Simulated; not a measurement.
# RbH, a composed functional: a self-consistent calculation at fixed positions

Program: an electronic-structure code (development build), plane waves with its own PAW datasets. The cell is a known structure type with other elements put in, at an estimated volume. It was generated, and needn't be a real material.

## Input

Lengths are in Å, energies in eV and positions fractional. Keys for the starting density, mixing and convergence are left out.

```yaml
crystal:
  lattice:
    - [0.0, 2.838665, 2.838665]
    - [2.838665, 0.0, 2.838665]
    - [2.838665, 2.838665, 0.0]
  atoms:
    - { symbol: Rb, position: [0.0, 0.0, 0.0] }
    - { symbol: H, position: [0.5, 0.5, 0.5] }
kpoints:
  mp_grid: { grid: [3, 3, 3], shift: [0, 0, 0] }
magnetization:
  spin_polarized: false
scf:
  occupations: { method: fermi_dirac }
hamiltonian:
  pseudopotentials: { kind: paw }
  xc:
    exchange: pbe
    correlation: pbe
    exx: { coeff: 0.12, omega: 0.325 }
basis:
  ecutwfc: 420
```

## Result

The hybrid ran on the mesh above. Its free energy and density were then corrected to a 6×6×6 mesh, by adding the change that a PBE run showed between the two meshes.

- Free energy: -3284.6504 eV per cell, -1642.3252 eV per atom (its zero depends on the PAW datasets)
- Valence electrons: 10
- k-points at the start of the run: 4
- Spin: not polarised

Electrons near each atom are the smooth valence density's integral over a sphere (radii in Å: Rb 1.40, H 0.66). The spheres may overlap, only waves up to 11 Å⁻¹ are summed, and the values aren't ionic charges.

| Atom | Electrons |
|---|---|
| Rb 1 | 7.48 |
| H 2 | 0.63 |

Long-wave Fourier components of the smooth valence density, as its integral over the cell times exp(-iG·r), in electrons:

| h k l | d, Å | Re | Im |
|---|---|---|---|
| 0 0 1 | 3.278 | 3.71 | 0.00 |
| 0 1 0 | 3.278 | 3.71 | 0.00 |
| 1 0 0 | 3.278 | 3.71 | 0.00 |
| 1 1 1 | 3.278 | 3.71 | 0.00 |
| 0 1 1 | 2.839 | 4.73 | 0.00 |
| 1 0 1 | 2.839 | 4.73 | 0.00 |
| 1 1 0 | 2.839 | 4.73 | 0.00 |
| 0 1 -1 | 2.007 | 2.31 | 0.00 |
| 1 0 -1 | 2.007 | 2.31 | 0.00 |
| 1 1 2 | 2.007 | 2.31 | 0.00 |
| 1 2 1 | 2.007 | 2.31 | 0.00 |
| 1 -1 0 | 2.007 | 2.31 | 0.00 |
| 2 1 1 | 2.007 | 2.31 | 0.00 |
| 0 1 2 | 1.712 | 0.69 | 0.00 |

This state isn't known to be the ground state.
